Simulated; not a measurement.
# F6TiBr, a composed functional: a self-consistent calculation at fixed positions

Program: an electronic-structure code (development build), plane waves with its own PAW datasets. The cell is a known structure type with other elements put in, at an estimated volume. It was generated, and needn't be a real material.

## Input

Lengths are in Å, energies in eV and positions fractional. Keys for the starting density, mixing and convergence are left out.

```yaml
crystal:
  lattice:
    - [4.879785, 0.0, 0.0]
    - [-0.552488, 4.848408, 0.0]
    - [-0.552488, -0.619024, 4.808731]
  atoms:
    - { symbol: F, position: [0.0778, 0.8089, 0.7042] }
    - { symbol: F, position: [0.7042, 0.0778, 0.8089] }
    - { symbol: F, position: [0.8089, 0.7042, 0.0778] }
    - { symbol: F, position: [0.9222, 0.1911, 0.2958] }
    - { symbol: F, position: [0.2958, 0.9222, 0.1911] }
    - { symbol: F, position: [0.1911, 0.2958, 0.9222] }
    - { symbol: Ti, position: [0.5, 0.5, 0.5] }
    - { symbol: Br, position: [0.0, 0.0, 0.0] }
kpoints:
  mp_grid: { grid: [2, 2, 2], shift: [0, 0, 0] }
magnetization:
  spin_polarized: false
scf:
  occupations: { method: gaussian, width: 0.0245 }
hamiltonian:
  pseudopotentials: { kind: paw }
  xc: { preset: r2scan0, exx: 0.174 }
basis:
  ecutwfc: 500
```

## Result

The hybrid ran on the mesh above. Its free energy and density were then corrected to a 4×4×4 mesh, by adding the change that an r2SCAN run showed between the two meshes.

- Free energy: -10137.5764 eV per cell, -1267.1971 eV per atom (its zero depends on the PAW datasets)
- Valence electrons: 61
- k-points at the start of the run: 4
- Spin: not polarised

Electrons near each atom are the smooth valence density's integral over a sphere (radii in Å: F 0.96, Ti 1.40, Br 1.40). The spheres may overlap, only waves up to 11 Å⁻¹ are summed, and the values aren't ionic charges.

| Atom | Electrons |
|---|---|
| F 1 | 6.83 |
| F 2 | 6.83 |
| F 3 | 6.83 |
| F 4 | 6.83 |
| F 5 | 6.83 |
| F 6 | 6.83 |
| Ti 7 | 10.41 |
| Br 8 | 9.56 |

Long-wave Fourier components of the smooth valence density, as its integral over the cell times exp(-iG·r), in electrons:

| h k l | d, Å | Re | Im |
|---|---|---|---|
| 0 0 1 | 4.809 | 7.14 | 0.00 |
| 1 0 0 | 4.809 | 7.14 | 0.00 |
| 0 1 0 | 4.809 | 7.14 | 0.00 |
| 0 1 -1 | 3.641 | 11.1 | 0.00 |
| 1 0 -1 | 3.641 | 11.1 | 0.00 |
| 1 -1 0 | 3.641 | 11.1 | 0.00 |
| 0 1 1 | 3.202 | 9.90 | 0.00 |
| 1 0 1 | 3.202 | 9.90 | 0.00 |
| 1 1 0 | 3.202 | 9.90 | 0.00 |
| 1 1 -1 | 2.903 | 0.13 | 0.00 |
| 1 -1 1 | 2.903 | 0.13 | 0.00 |
| 1 -1 -1 | 2.903 | 0.13 | 0.00 |
| 1 1 1 | 2.478 | -29.2 | 0.00 |
| 0 0 2 | 2.404 | -1.86 | 0.00 |

A later search on this cell and these settings reached a state 34 meV per atom lower, so the state above isn't the ground state.
